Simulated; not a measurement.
# Cs2O4H6, r2SCAN with spin-orbit coupling: a self-consistent calculation at fixed positions

Program: an electronic-structure code (development build), plane waves with its own PAW datasets. The cell matches entry 2012559 of the Crystallography Open Database, at 0.979 times its volume per atom.

## Input

Lengths are in Å, energies in eV and positions fractional. Keys for the starting density, mixing and convergence are left out.

```yaml
crystal:
  lattice:
    - [0.0, 4.350598, 0.0]
    - [4.350598, 0.0, 0.0]
    - [2.175299, 2.175299, -7.67917]
  atoms:
    - { symbol: Cs, position: [0.875, 0.125, 0.75] }
    - { symbol: Cs, position: [0.125, 0.875, 0.25] }
    - { symbol: O, position: [0.706, 0.456, 0.088] }
    - { symbol: O, position: [0.456, 0.706, 0.588] }
    - { symbol: O, position: [0.294, 0.544, 0.912] }
    - { symbol: O, position: [0.544, 0.294, 0.412] }
    - { symbol: H, position: [0.625, 0.375, 0.25] }
    - { symbol: H, position: [0.375, 0.625, 0.75] }
    - { symbol: H, position: [0.5, 0.5, 0.0] }
    - { symbol: H, position: [0.5, 0.0, 0.5] }
    - { symbol: H, position: [0.0, 0.5, 0.0] }
    - { symbol: H, position: [0.5, 0.5, 0.5] }
kpoints:
  mp_grid: { grid: [4, 4, 3], shift: [0.0, 0.0, 0.5] }
magnetization:
  noncollinear: true
  spin_orbit: true
scf:
  occupations: { method: fermi_dirac, width: 0.0393 }
hamiltonian:
  pseudopotentials: { kind: paw_fr }
  xc: r2scan
basis:
  ecutwfc: 500
```

## Result

- Free energy: -13719.6563 eV per cell, -1143.3047 eV per atom (its zero depends on the PAW datasets)
- Energy extrapolated to zero smearing: -13719.6563 eV per cell
- Valence electrons: 48
- k-points at the start of the run: 17
- Spin: spinor wavefunctions, with every site's spin moment under 0.01 μB

Electrons near each atom are the smooth valence density's integral over a sphere (radii in Å: Cs 1.40, O 0.95, H 0.66). The spheres may overlap, only waves up to 11 Å⁻¹ are summed, and the values aren't ionic charges.

| Atom | Electrons |
|---|---|
| Cs 1 | 6.69 |
| Cs 2 | 6.69 |
| O 3 | 5.80 |
| O 4 | 5.80 |
| O 5 | 5.80 |
| O 6 | 5.80 |
| H 7 | 0.76 |
| H 8 | 0.76 |
| H 9 | 0.70 |
| H 10 | 0.70 |
| H 11 | 0.70 |
| H 12 | 0.70 |

Long-wave Fourier components of the smooth valence density, as its integral over the cell times exp(-iG·r), in electrons:

| h k l | d, Å | Re | Im |
|---|---|---|---|
| 0 1 0 | 4.186 | -8.48 | 0.00 |
| 0 1 1 | 4.186 | -8.49 | 0.00 |
| 1 0 0 | 4.186 | -8.48 | 0.00 |
| 1 0 1 | 4.186 | 8.49 | 0.00 |
| 0 0 2 | 3.840 | 1.74 | 0.00 |
| 0 1 2 | 3.315 | -4.73 | 0.00 |
| 0 1 -1 | 3.315 | -4.73 | 0.00 |
| 1 0 2 | 3.315 | -4.73 | 0.00 |
| 1 0 -1 | 3.315 | 4.73 | 0.00 |
| 1 1 0 | 2.856 | 15.6 | 0.00 |
| 1 1 2 | 2.856 | -15.6 | 0.00 |
| 1 -1 1 | 2.856 | -15.6 | 0.00 |
| 1 -1 -1 | 2.856 | 15.6 | 0.00 |
| 0 1 3 | 2.509 | -12.3 | 0.00 |

This state isn't known to be the ground state.
